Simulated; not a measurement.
# Rh2Ga4Li2B, a composed functional: a self-consistent calculation at fixed positions

Program: an electronic-structure code (development build), plane waves with its own PAW datasets. The cell is a crystal's, with a point defect. It was generated, and needn't be a real material.

## Input

Lengths are in Å, energies in eV and positions fractional. Keys for the starting density, mixing and convergence are left out.

```yaml
crystal:
  lattice:
    - [-6.165719, 3.145532, 3.33689]
    - [2.988306, 0.047048, 3.100735]
    - [3.078, 3.178459, -0.042646]
  atoms:
    - { symbol: Rh, position: [0.998087, 0.001322, 0.960116] }
    - { symbol: Rh, position: [0.497314, 0.50929, 0.480817] }
    - { symbol: Ga, position: [0.12748, 0.395691, 0.363072] }
    - { symbol: Ga, position: [0.602171, 0.866057, 0.867584] }
    - { symbol: Ga, position: [0.390977, 0.144172, 0.11041] }
    - { symbol: Ga, position: [0.8851, 0.591667, 0.652579] }
    - { symbol: Li, position: [0.240418, 0.729162, 0.744435] }
    - { symbol: Li, position: [0.762263, 0.255432, 0.250606] }
    - { symbol: B, position: [0.199003, 0.292868, 0.796054] }
kpoints:
  mp_grid: { grid: [3, 5, 5], shift: [0.5, 0.0, 0.0] }
magnetization:
  spin_polarized: false
scf:
  occupations: { method: fermi_dirac, width: 0.0579 }
  lower_state_search: "off"
hamiltonian:
  pseudopotentials: { kind: paw }
  xc: { exchange: r2scan, correlation: pbe }
basis:
  ecutwfc: 500
```

## Result

- Free energy: -28553.6729 eV per cell, -3172.6303 eV per atom (its zero depends on the PAW datasets)
- Energy extrapolated to zero smearing: -28553.6609 eV per cell
- Valence electrons: 95
- k-points at the start of the run: 38
- Spin: not polarised

Electrons near each atom are the smooth valence density's integral over a sphere (radii in Å: Rh 1.40, Ga 1.40, Li 1.40, B 1.15). The spheres may overlap, only waves up to 11 Å⁻¹ are summed, and the values aren't ionic charges.

| Atom | Electrons |
|---|---|
| Rh 1 | 16.69 |
| Rh 2 | 16.32 |
| Ga 3 | 12.65 |
| Ga 4 | 12.01 |
| Ga 5 | 12.62 |
| Ga 6 | 12.07 |
| Li 7 | 3.45 |
| Li 8 | 2.82 |
| B 9 | 4.11 |

Long-wave Fourier components of the smooth valence density, as its integral over the cell times exp(-iG·r), in electrons:

| h k l | d, Å | Re | Im |
|---|---|---|---|
| 1 0 0 | 7.339 | -0.38 | -3.70 |
| 0 0 1 | 3.810 | 2.35 | 5.13 |
| 0 1 0 | 3.737 | -4.42 | -2.29 |
| 1 -1 -1 | 3.683 | 1.49 | -3.33 |
| 2 0 0 | 3.670 | 25.0 | -0.20 |
| 1 0 -1 | 3.661 | 17.8 | -5.12 |
| 0 1 1 | 3.592 | 21.3 | 2.40 |
| 1 -1 0 | 3.521 | 17.2 | 2.68 |
| 1 1 0 | 3.168 | -12.1 | -0.11 |
| 1 0 1 | 3.158 | -9.51 | 4.48 |
| 2 -1 -1 | 3.055 | -11.6 | -3.37 |
| 2 0 -1 | 2.917 | 2.85 | -0.64 |
| 1 1 1 | 2.906 | 1.55 | -0.87 |
| 2 -1 0 | 2.808 | 0.01 | -3.34 |

This state isn't known to be the ground state.
